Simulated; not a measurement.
# O9P3AuNi, a composed functional: a self-consistent calculation at fixed positions

Program: an electronic-structure code (development build), plane waves with its own PAW datasets. The cell is a crystal's, with a point defect. It was generated, and needn't be a real material.

## Input

Lengths are in Å, energies in eV and positions fractional. Keys for the starting density, mixing and convergence are left out.

```yaml
crystal:
  lattice:
    - [4.987053, 2.84773, 2.214839]
    - [-4.969015, 2.728892, 2.324624]
    - [-0.093897, -5.556842, 2.244941]
  atoms:
    - { symbol: O, position: [0.635767, 0.902274, 0.935616] }
    - { symbol: O, position: [0.944675, 0.647033, 0.92664] }
    - { symbol: O, position: [0.91176, 0.940331, 0.632749] }
    - { symbol: P, position: [0.46843, 0.045281, 0.908689] }
    - { symbol: P, position: [0.884127, 0.489073, 0.035308] }
    - { symbol: P, position: [0.040664, 0.883917, 0.484241] }
    - { symbol: O, position: [0.284241, 0.867845, 0.61261] }
    - { symbol: O, position: [0.626766, 0.293159, 0.88313] }
    - { symbol: O, position: [0.867785, 0.628495, 0.276711] }
    - { symbol: Au, position: [0.490129, 0.494051, 0.481294] }
    - { symbol: O, position: [0.352576, 0.091909, 0.052117] }
    - { symbol: O, position: [0.074504, 0.371095, 0.098298] }
    - { symbol: O, position: [0.107704, 0.065729, 0.354054] }
    - { symbol: Ni, position: [0.986728, 0.993654, 0.990573] }
kpoints:
  mp_grid: { grid: [4, 4, 4], shift: [0.5, 0.5, 0.5] }
magnetization:
  spin_polarized: false
scf:
  occupations: { method: cold, width: 0.0256 }
  lower_state_search: "off"
hamiltonian:
  pseudopotentials: { kind: paw }
  xc: { exchange: slater, correlation: pbe }
basis:
  ecutwfc: 420
```

## Result

- Free energy: -25567.8902 eV per cell, -1826.2779 eV per atom (its zero depends on the PAW datasets)
- Energy extrapolated to zero smearing: -25567.8900 eV per cell
- Valence electrons: 106
- k-points at the start of the run: 32
- Spin: not polarised

Electrons near each atom are the smooth valence density's integral over a sphere (radii in Å: O 0.95, P 1.39, Au 1.40, Ni 1.38). The spheres may overlap, only waves up to 11 Å⁻¹ are summed, and the values aren't ionic charges.

| Atom | Electrons |
|---|---|
| O 1 | 5.80 |
| O 2 | 6.11 |
| O 3 | 5.97 |
| P 4 | 10.48 |
| P 5 | 11.47 |
| P 6 | 10.88 |
| O 7 | 6.05 |
| O 8 | 6.12 |
| O 9 | 6.15 |
| Au 10 | 17.44 |
| O 11 | 6.10 |
| O 12 | 5.76 |
| O 13 | 5.81 |
| Ni 14 | 18.14 |

Long-wave Fourier components of the smooth valence density, as its integral over the cell times exp(-iG·r), in electrons:

| h k l | d, Å | Re | Im |
|---|---|---|---|
| 0 1 0 | 5.349 | 13.0 | 4.21 |
| 1 0 0 | 5.294 | 13.4 | 2.24 |
| 0 0 1 | 5.247 | 14.5 | 0.97 |
| 1 -1 0 | 4.976 | 27.6 | -17.9 |
| 1 0 -1 | 4.907 | 26.8 | 17.5 |
| 0 1 -1 | 4.806 | 25.5 | -18.9 |
| 1 -1 -1 | 3.671 | -11.0 | 5.51 |
| 1 1 -1 | 3.563 | -12.8 | -5.04 |
| 1 -1 1 | 3.553 | -11.9 | -7.05 |
| 0 1 1 | 3.175 | 14.3 | 1.96 |
| 1 1 0 | 3.149 | 14.4 | 1.06 |
| 1 0 1 | 3.124 | 14.6 | 2.35 |
| 1 -2 0 | 2.949 | 6.61 | 1.07 |
| 2 -1 0 | 2.921 | 9.86 | 0.30 |

This state isn't known to be the ground state.
